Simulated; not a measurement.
# Sc3OsC4, a composed functional: a self-consistent calculation at fixed positions

Program: an electronic-structure code (development build), plane waves with its own PAW datasets. The cell matches entry 4302611 of the Crystallography Open Database, at 1.032 times its volume per atom.

## Input

Lengths are in Å, energies in eV and positions fractional. Keys for the starting density, mixing and convergence are left out.

```yaml
crystal:
  lattice:
    - [0.0, 4.525975, 0.0]
    - [3.361694, 0.0, 0.0]
    - [1.680847, 2.262988, -6.242742]
  atoms:
    - { symbol: Sc, position: [0.5, 0.0, 0.0] }
    - { symbol: Sc, position: [0.19096, 0.19096, 0.61808] }
    - { symbol: Sc, position: [0.80904, 0.80904, 0.38192] }
    - { symbol: Os, position: [0.0, 0.5, 0.0] }
    - { symbol: C, position: [0.53279, 0.37139, 0.25722] }
    - { symbol: C, position: [0.20999, 0.37139, 0.25722] }
    - { symbol: C, position: [0.46721, 0.62861, 0.74278] }
    - { symbol: C, position: [0.79001, 0.62861, 0.74278] }
kpoints:
  mp_grid: { grid: [4, 6, 3], shift: [0.0, 0.5, 0.0] }
magnetization:
  spin_polarized: false
scf:
  occupations: { method: fermi_dirac }
  lower_state_search: "off"
hamiltonian:
  pseudopotentials: { kind: paw }
  xc:
    exchange: { pbe: { weight: 1.0, kappa: 0.787, mu: 0.2633 } }
    correlation: pbe
total_charge: -1
basis:
  ecutwfc: 420
```

## Result

- Free energy: -18891.2359 eV per cell, -2361.4045 eV per atom (its zero depends on the PAW datasets)
- Energy extrapolated to zero smearing: -18891.1836 eV per cell
- Valence electrons: 66
- k-points at the start of the run: 36
- Spin: not polarised

Electrons near each atom are the smooth valence density's integral over a sphere (radii in Å: Sc 1.40, Os 1.40, C 1.06). The spheres may overlap, only waves up to 11 Å⁻¹ are summed, and the values aren't ionic charges.

| Atom | Electrons |
|---|---|
| Sc 1 | 10.07 |
| Sc 2 | 9.96 |
| Sc 3 | 9.96 |
| Os 4 | 15.20 |
| C 5 | 4.16 |
| C 6 | 4.16 |
| C 7 | 4.16 |
| C 8 | 4.16 |

Long-wave Fourier components of the smooth valence density, as its integral over the cell times exp(-iG·r), in electrons:

| h k l | d, Å | Re | Im |
|---|---|---|---|
| 0 0 1 | 6.243 | 8.79 | 0.00 |
| 1 0 0 | 4.255 | 5.29 | 0.00 |
| 1 0 1 | 4.255 | 5.29 | 0.00 |
| 0 1 0 | 3.246 | -5.11 | 0.00 |
| 0 1 1 | 3.246 | -5.11 | 0.00 |
| 0 0 2 | 3.121 | 7.43 | 0.00 |
| 1 0 2 | 3.063 | -5.00 | 0.00 |
| 1 0 -1 | 3.063 | -5.00 | 0.00 |
| 1 1 1 | 2.699 | 2.23 | 0.00 |
| 1 -1 0 | 2.699 | 2.23 | 0.00 |
| 0 1 2 | 2.615 | -5.99 | 0.00 |
| 0 1 -1 | 2.615 | -5.99 | 0.00 |
| 1 1 0 | 2.477 | -20.6 | 0.00 |
| 1 1 2 | 2.477 | -20.6 | 0.00 |

This state isn't known to be the ground state.
